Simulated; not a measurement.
# SSr, PBE: a self-consistent calculation at fixed positions

Program: an electronic-structure code (development build), plane waves with its own PAW datasets. The cell is strained, with displaced atoms. It was generated, and needn't be a real material.

## Input

Lengths are in Å, energies in eV and positions fractional. Keys for the starting density, mixing and convergence are left out.

```yaml
crystal:
  lattice:
    - [0.01605, 2.979512, 2.94628]
    - [2.980291, -0.011852, 2.974182]
    - [2.997871, 3.024994, -0.029432]
  atoms:
    - { symbol: S, position: [0.08292, 0.01903, 0.058073] }
    - { symbol: Sr, position: [0.534458, 0.474422, 0.527792] }
kpoints:
  mp_grid: { grid: [5, 5, 5], shift: [0.0, 0.0, 0.5] }
magnetization:
  spin_polarized: false
scf:
  occupations: { method: fermi_dirac }
  lower_state_search: "off"
hamiltonian:
  pseudopotentials: { kind: paw }
  xc: pbe
basis:
  ecutwfc: 420
```

## Result

- Free energy: -4450.3156 eV per cell, -2225.1578 eV per atom (its zero depends on the PAW datasets)
- Energy extrapolated to zero smearing: -4450.3156 eV per cell
- Valence electrons: 16
- k-points at the start of the run: 63
- Spin: not polarised

Electrons near each atom are the smooth valence density's integral over a sphere (radii in Å: S 1.32, Sr 1.40). The spheres may overlap, only waves up to 11 Å⁻¹ are summed, and the values aren't ionic charges.

| Atom | Electrons |
|---|---|
| S 1 | 5.42 |
| Sr 2 | 8.10 |

Long-wave Fourier components of the smooth valence density, as the integral over the cell of the density times exp(-iG·r), in electrons:

| h k l | d, Å | Re | Im |
|---|---|---|---|
| 0 0 1 | 3.486 | -2.17 | -0.28 |
| 0 1 0 | 3.458 | -1.98 | -1.28 |
| 1 1 1 | 3.440 | -3.48 | -1.62 |
| 1 0 0 | 3.416 | -2.35 | -0.51 |
| 1 0 1 | 3.008 | 6.04 | -3.93 |
| 0 1 1 | 2.981 | 7.00 | -1.35 |
| 1 1 0 | 2.974 | 6.74 | -1.89 |
| 0 1 -1 | 2.135 | 3.54 | 1.13 |
| 1 1 2 | 2.129 | 2.66 | -2.07 |
| 1 0 -1 | 2.106 | 3.56 | -0.26 |
| 1 -1 0 | 2.105 | 3.32 | -1.34 |
| 1 2 1 | 2.105 | 3.02 | -1.07 |
| 2 1 1 | 2.095 | 2.36 | -2.08 |
| 1 0 2 | 1.826 | -1.41 | 0.58 |

This state isn't known to be the ground state.
